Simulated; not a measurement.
# K2Cl2, a composed functional: a self-consistent calculation at fixed positions

Program: an electronic-structure code (development build), plane waves with its own PAW datasets. The cell is strained, with displaced atoms. It was generated, and needn't be a real material.

## Input

Lengths are in Å, energies in eV and positions fractional. Keys for the starting density, mixing and convergence are left out.

```yaml
crystal:
  lattice:
    - [-3.299729, 0.010968, 3.311025]
    - [3.297702, 0.00321, 3.308998]
    - [-0.007758, 6.60834, 0.014178]
  atoms:
    - { symbol: K, position: [0.993216, 0.028472, 0.995779] }
    - { symbol: K, position: [0.475253, 0.44169, 0.50714] }
    - { symbol: Cl, position: [0.051995, 0.044355, 0.496593] }
    - { symbol: Cl, position: [0.456982, 0.544185, 0.989843] }
kpoints:
  mp_grid: { grid: [4, 4, 3], shift: [0.0, 0.0, 0.5] }
magnetization:
  spin_polarized: false
scf:
  occupations: { method: fermi_dirac, width: 0.0696 }
  lower_state_search: "off"
hamiltonian:
  pseudopotentials: { kind: paw }
  xc:
    exchange: { pbe: { weight: 1.0, kappa: 0.59, mu: 0.2524 } }
    correlation: { pbe: { weight: 1.0, beta: 0.0349 } }
basis:
  ecutwfc: 420
```

## Result

- Free energy: -5279.7672 eV per cell, -1319.9418 eV per atom (its zero depends on the PAW datasets)
- Energy extrapolated to zero smearing: -5279.7672 eV per cell
- Valence electrons: 32
- k-points at the start of the run: 26
- Spin: not polarised

Electrons near each atom are the smooth valence density's integral over a sphere (radii in Å: K 1.40, Cl 1.28). The spheres may overlap, only waves up to 11 Å⁻¹ are summed, and the values aren't ionic charges.

| Atom | Electrons |
|---|---|
| K 1 | 7.80 |
| K 2 | 7.84 |
| Cl 3 | 6.20 |
| Cl 4 | 6.18 |

Long-wave Fourier components of the smooth valence density, as its integral over the cell times exp(-iG·r), in electrons:

| h k l | d, Å | Re | Im |
|---|---|---|---|
| 0 0 1 | 6.608 | -0.01 | 0.81 |
| 1 0 0 | 4.674 | -0.02 | -4.00 |
| 0 1 0 | 4.672 | 0.32 | -3.62 |
| 1 0 1 | 3.825 | 3.10 | 0.96 |
| 0 1 1 | 3.817 | 2.56 | 3.20 |
| 0 1 -1 | 3.812 | 2.53 | 4.17 |
| 1 0 -1 | 3.808 | 2.94 | 1.94 |
| 1 1 0 | 3.310 | 17.6 | -0.38 |
| 0 0 2 | 3.304 | 19.0 | 0.49 |
| 1 -1 0 | 3.299 | 18.2 | 1.97 |
| 1 1 1 | 2.965 | 1.10 | -0.69 |
| 1 1 -1 | 2.954 | 1.36 | -1.68 |
| 1 -1 1 | 2.954 | -0.63 | 4.57 |
| 1 -1 -1 | 2.949 | -0.43 | 3.63 |

This state isn't known to be the ground state.
